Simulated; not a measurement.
# F6CdPt, PBE: a self-consistent calculation at fixed positions

Program: an electronic-structure code (development build), plane waves with its own PAW datasets. The cell is disordered. It was generated, and needn't be a real material.

## Input

Lengths are in Å, energies in eV and positions fractional. Keys for the starting density, mixing and convergence are left out.

```yaml
crystal:
  lattice:
    - [5.710456, 0.524066, 0.635264]
    - [-0.085342, 4.767056, -0.410417]
    - [0.668118, 0.625406, 4.476298]
  atoms:
    - { symbol: F, position: [0.439066, 0.753271, 0.42917] }
    - { symbol: F, position: [0.294075, 0.941732, 0.110018] }
    - { symbol: F, position: [0.578082, 0.436395, 0.147969] }
    - { symbol: F, position: [0.150964, 0.786886, 0.78622] }
    - { symbol: F, position: [0.886575, 0.5151, 0.847081] }
    - { symbol: F, position: [0.945066, 0.967702, 0.157754] }
    - { symbol: Cd, position: [0.710759, 0.034516, 0.726284] }
    - { symbol: Pt, position: [0.108945, 0.448624, 0.276916] }
kpoints:
  mp_grid: { grid: [3, 4, 4], shift: [0.5, 0.0, 0.0] }
magnetization:
  spin_polarized: false
scf:
  occupations: { method: fermi_dirac }
  lower_state_search: "off"
hamiltonian:
  pseudopotentials: { kind: paw }
  xc: pbe
basis:
  ecutwfc: 420
```

## Result

- Free energy: -25611.1229 eV per cell, -3201.3904 eV per atom (its zero depends on the PAW datasets)
- Energy extrapolated to zero smearing: -25610.9030 eV per cell
- Valence electrons: 80
- k-points at the start of the run: 26
- Spin: not polarised

Electrons near each atom are the smooth valence density's integral over a sphere (radii in Å: F 0.96, Cd 1.40, Pt 1.40). The spheres may overlap, only waves up to 11 Å⁻¹ are summed, and the values aren't ionic charges.

| Atom | Electrons |
|---|---|
| F 1 | 6.46 |
| F 2 | 6.50 |
| F 3 | 6.49 |
| F 4 | 6.47 |
| F 5 | 6.52 |
| F 6 | 6.54 |
| Cd 7 | 18.19 |
| Pt 8 | 16.19 |

Long-wave Fourier components of the smooth valence density, as the integral over the cell of the density times exp(-iG·r), in electrons:

| h k l | d, Å | Re | Im |
|---|---|---|---|
| 1 0 0 | 5.556 | 8.78 | 2.75 |
| 0 1 0 | 4.773 | 4.14 | 6.05 |
| 0 0 1 | 4.403 | 6.58 | -3.51 |
| 1 0 1 | 4.000 | -16.2 | -2.84 |
| 1 1 0 | 3.717 | 1.99 | 9.35 |
| 1 -1 0 | 3.530 | -17.2 | 11.9 |
| 0 1 1 | 3.293 | -2.80 | 15.6 |
| 0 1 -1 | 3.183 | 4.20 | -18.4 |
| 1 1 1 | 3.175 | -7.90 | -0.61 |
| 1 0 -1 | 3.079 | 24.5 | 3.07 |
| 1 -1 1 | 2.967 | 4.15 | -27.2 |
| 2 0 0 | 2.778 | -3.86 | -10.2 |
| 2 0 1 | 2.690 | -1.89 | -15.6 |
| 1 1 -1 | 2.593 | 15.7 | -2.91 |

This state isn't known to be the ground state.
